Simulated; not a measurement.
# Se4Mo2, r2SCAN +U with spin-orbit coupling: a self-consistent calculation at fixed positions

Program: an electronic-structure code (development build), plane waves with its own PAW datasets. The cell is strained, with displaced atoms. It was generated, and needn't be a real material.

## Input

Lengths are in Å, energies in eV and positions fractional. Keys for the starting density, mixing and convergence are left out.

```yaml
crystal:
  lattice:
    - [1.618933, 2.808596, -0.023282]
    - [-1.603515, 2.799695, -0.004015]
    - [-0.075591, -0.061833, 12.641836]
  atoms:
    - { symbol: Se, position: [0.327056, 0.327681, 0.623916] }
    - { symbol: Se, position: [0.676182, 0.66822, 0.124103] }
    - { symbol: Se, position: [0.346168, 0.328485, 0.875284] }
    - { symbol: Se, position: [0.673905, 0.678568, 0.377137] }
    - { symbol: Mo, position: [0.325815, 0.32748, 0.249606], spin: 2, spin_axis: [-0.00598, -0.00489, 0.99997] }
    - { symbol: Mo, position: [0.654789, 0.667792, 0.753218], spin: 2, spin_axis: [-0.00598, -0.00489, 0.99997] }
kpoints:
  mp_grid: { grid: [6, 6, 2], shift: [0.0, 0.5, 0.0] }
magnetization:
  noncollinear: true
  spin_orbit: true
scf:
  occupations: { method: gaussian, width: 0.039 }
hamiltonian:
  pseudopotentials: { kind: paw_fr }
  xc: r2scan
  hubbard:
    projectors: all-electron-ortho-atomic
    sites: [{ species: Mo, l: d, u_eff: 3.73 }]
basis:
  ecutwfc: 500
```

## Result

- Free energy: -31817.7214 eV per cell, -5302.9536 eV per atom (its zero depends on the PAW datasets)
- Energy extrapolated to zero smearing: -31817.7214 eV per cell
- Valence electrons: 92
- k-points at the start of the run: 72
- Spin: spinor wavefunctions, with every site's spin moment under 0.01 μB

Electrons near each atom are the smooth valence density's integral over a sphere (radii in Å: Se 1.40, Mo 1.40). The spheres may overlap, only waves up to 11 Å⁻¹ are summed, and the values aren't ionic charges.

| Atom | Electrons |
|---|---|
| Se 1 | 15.30 |
| Se 2 | 15.36 |
| Se 3 | 15.42 |
| Se 4 | 15.33 |
| Mo 5 | 13.02 |
| Mo 6 | 13.04 |

Eigenvalues of the Hubbard occupation matrices (spin and orbital together):

- Mo 5 4d: 0.49 0.49 0.50 0.50 0.51 0.51 0.58 0.58 0.61 0.61
- Mo 6 4d: 0.49 0.49 0.50 0.50 0.52 0.52 0.57 0.57 0.62 0.62

Long-wave Fourier components of the smooth valence density, as the integral over the cell of the density times exp(-iG·r), in electrons:

| h k l | d, Å | Re | Im |
|---|---|---|---|
| 0 0 1 | 12.641 | 0.17 | 0.11 |
| 0 0 2 | 6.320 | -23.2 | 0.42 |
| 0 0 3 | 4.214 | -1.04 | -0.26 |
| 0 0 4 | 3.160 | -28.6 | -0.45 |
| 1 1 0 | 2.804 | -30.0 | 0.36 |
| 1 0 0 | 2.800 | -27.6 | 0.33 |
| 0 1 0 | 2.787 | -26.3 | -0.02 |
| 1 1 -1 | 2.743 | 13.1 | -1.73 |
| 1 0 -1 | 2.743 | -13.8 | 2.27 |
| 1 1 1 | 2.732 | -11.0 | 2.03 |
| 1 0 1 | 2.725 | 12.4 | -1.10 |
| 0 1 1 | 2.725 | 12.7 | -0.46 |
| 0 1 -1 | 2.719 | -13.7 | 0.22 |
| 1 0 -2 | 2.575 | 7.08 | 1.86 |

This state isn't known to be the ground state.
